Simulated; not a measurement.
# Pt4Sb4Ca4, PBE: a self-consistent calculation at fixed positions

Program: an electronic-structure code (development build), plane waves with its own PAW datasets. The cell is a known structure type with other elements put in, at an estimated volume. It was generated, and needn't be a real material.

## Input

Lengths are in Å, energies in eV and positions fractional. Keys for the starting density, mixing and convergence are left out.

```yaml
crystal:
  lattice:
    - [7.276429, 0.0, 0.0]
    - [0.0, 4.369855, 0.0]
    - [0.0, 0.0, 8.351901]
  atoms:
    - { symbol: Pt, position: [0.2702, 0.25, 0.3759] }
    - { symbol: Pt, position: [0.2298, 0.75, 0.8759] }
    - { symbol: Pt, position: [0.7702, 0.25, 0.1241] }
    - { symbol: Pt, position: [0.7298, 0.75, 0.6241] }
    - { symbol: Sb, position: [0.1484, 0.25, 0.065] }
    - { symbol: Sb, position: [0.3516, 0.75, 0.565] }
    - { symbol: Sb, position: [0.6484, 0.25, 0.435] }
    - { symbol: Sb, position: [0.8516, 0.75, 0.935] }
    - { symbol: Ca, position: [0.0291, 0.25, 0.6787] }
    - { symbol: Ca, position: [0.4709, 0.75, 0.1787] }
    - { symbol: Ca, position: [0.5291, 0.25, 0.8213] }
    - { symbol: Ca, position: [0.9709, 0.75, 0.3213] }
kpoints:
  mp_grid: { grid: [3, 4, 2], shift: [0.5, 0.5, 0.5] }
magnetization:
  spin_polarized: false
scf:
  occupations: { method: fermi_dirac }
  lower_state_search: "off"
hamiltonian:
  pseudopotentials: { kind: paw }
  xc: pbe
basis:
  ecutwfc: 420
```

## Result

- Free energy: -83307.7702 eV per cell, -6942.3142 eV per atom (its zero depends on the PAW datasets)
- Energy extrapolated to zero smearing: -83307.6784 eV per cell
- Valence electrons: 172
- k-points at the start of the run: 4
- Spin: not polarised

Electrons near each atom are the smooth valence density's integral over a sphere (radii in Å: Pt 1.40, Sb 1.40, Ca 1.40). The spheres may overlap, only waves up to 11 Å⁻¹ are summed, and the values aren't ionic charges.

| Atom | Electrons |
|---|---|
| Pt 1 | 17.05 |
| Pt 2 | 17.05 |
| Pt 3 | 17.05 |
| Pt 4 | 17.05 |
| Sb 5 | 13.21 |
| Sb 6 | 13.21 |
| Sb 7 | 13.21 |
| Sb 8 | 13.21 |
| Ca 9 | 8.50 |
| Ca 10 | 8.50 |
| Ca 11 | 8.50 |
| Ca 12 | 8.50 |

Long-wave Fourier components of the smooth valence density, as its integral over the cell times exp(-iG·r), in electrons:

| h k l | d, Å | Re | Im |
|---|---|---|---|
| 1 0 1 | 5.486 | 19.0 | 0.00 |
| 1 0 -1 | 5.486 | 19.0 | 0.00 |
| 0 0 2 | 4.176 | 13.2 | 0.00 |
| 0 1 1 | 3.872 | -29.8 | 0.00 |
| 0 1 -1 | 3.872 | 29.8 | 0.00 |
| 2 0 0 | 3.638 | -37.0 | 0.00 |
| 1 0 2 | 3.622 | 22.8 | 0.00 |
| 1 0 -2 | 3.622 | -22.8 | 0.00 |
| 1 1 1 | 3.418 | 7.37 | 0.00 |
| 1 1 -1 | 3.418 | 7.37 | 0.00 |
| 1 -1 1 | 3.418 | -7.37 | 0.00 |
| 1 -1 -1 | 3.418 | -7.37 | 0.00 |
| 2 0 1 | 3.336 | 1.69 | 0.00 |
| 2 0 -1 | 3.336 | -1.69 | 0.00 |

This state isn't known to be the ground state.
